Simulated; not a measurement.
# O6F2K6C2, PBE: a self-consistent calculation at fixed positions

Program: an electronic-structure code (development build), plane waves with its own PAW datasets. The cell is a slab in vacuum. It was generated, and needn't be a real material.

## Input

Lengths are in Å, energies in eV and positions fractional. Keys for the starting density, mixing and convergence are left out.

```yaml
crystal:
  lattice:
    - [6.967723, 0.0, 0.0]
    - [2.888564, 6.626042, 0.0]
    - [0.0, 0.0, 22.90302894]
  atoms:
    - { symbol: O, position: [0.937221, 0.81338, 0.55577688] }
    - { symbol: O, position: [0.022134, 0.873699, 0.46424769] }
    - { symbol: O, position: [0.717505, 0.104286, 0.51012757] }
    - { symbol: O, position: [0.481806, 0.713379, 0.59477006] }
    - { symbol: O, position: [0.130357, 0.320575, 0.4243458] }
    - { symbol: O, position: [0.428741, 0.091664, 0.3791234] }
    - { symbol: F, position: [0.211041, 0.266947, 0.57431664] }
    - { symbol: F, position: [0.574606, 0.596796, 0.44426187] }
    - { symbol: K, position: [0.784117, 0.21543, 0.3953943] }
    - { symbol: K, position: [0.578871, 0.073267, 0.62274375] }
    - { symbol: K, position: [0.32851, 0.492764, 0.50839411] }
    - { symbol: K, position: [0.375492, 0.971521, 0.49273548] }
    - { symbol: K, position: [0.842253, 0.450513, 0.52616725] }
    - { symbol: K, position: [0.826732, 0.689878, 0.37725625] }
    - { symbol: C, position: [0.893132, 0.933437, 0.50956697] }
    - { symbol: C, position: [0.2593, 0.259451, 0.38083813] }
kpoints:
  mp_grid: { grid: [3, 3, 1], shift: [0.0, 0.5, 0.0] }
magnetization:
  spin_polarized: false
scf:
  occupations: { method: fermi_dirac }
hamiltonian:
  pseudopotentials: { kind: paw }
  xc: pbe
basis:
  ecutwfc: 420
```

## Result

- Free energy: -14753.5238 eV per cell, -922.0952 eV per atom (its zero depends on the PAW datasets)
- Energy extrapolated to zero smearing: -14753.3073 eV per cell
- Valence electrons: 112
- k-points at the start of the run: 5
- Spin: not polarised

Electrons near each atom are the smooth valence density's integral over a sphere (radii in Å: O 0.95, F 0.96, K 1.40, C 1.06). The spheres may overlap, only waves up to 11 Å⁻¹ are summed, and the values aren't ionic charges.

| Atom | Electrons |
|---|---|
| O 1 | 5.82 |
| O 2 | 5.86 |
| O 3 | 5.84 |
| O 4 | 5.29 |
| O 5 | 5.85 |
| O 6 | 5.80 |
| F 7 | 6.67 |
| F 8 | 6.68 |
| K 9 | 7.82 |
| K 10 | 7.81 |
| K 11 | 7.85 |
| K 12 | 7.85 |
| K 13 | 7.84 |
| K 14 | 7.81 |
| C 15 | 5.47 |
| C 16 | 4.89 |

Long-wave Fourier components of the smooth valence density, as the integral over the cell of the density times exp(-iG·r), in electrons:

| h k l | d, Å | Re | Im |
|---|---|---|---|
| 0 0 1 | 22.903 | -98.1 | -7.82 |
| 0 0 2 | 11.451 | 63.1 | 10.5 |
| 0 0 3 | 7.634 | -23.8 | -6.46 |
| 0 1 0 | 6.626 | 6.60 | -6.71 |
| 1 0 0 | 6.387 | -5.62 | 6.36 |
| 0 1 1 | 6.365 | -8.02 | 7.48 |
| 0 1 -1 | 6.365 | -1.27 | 1.85 |
| 1 0 1 | 6.152 | 5.97 | -9.51 |
| 1 0 -1 | 6.152 | 0.64 | 0.37 |
| 1 1 0 | 5.934 | -14.7 | 4.49 |
| 1 1 1 | 5.744 | 6.37 | -0.97 |
| 1 1 -1 | 5.744 | 12.9 | -6.01 |
| 0 1 2 | 5.735 | 5.39 | -3.49 |
| 0 1 -2 | 5.735 | -5.03 | 4.20 |

This state isn't known to be the ground state.
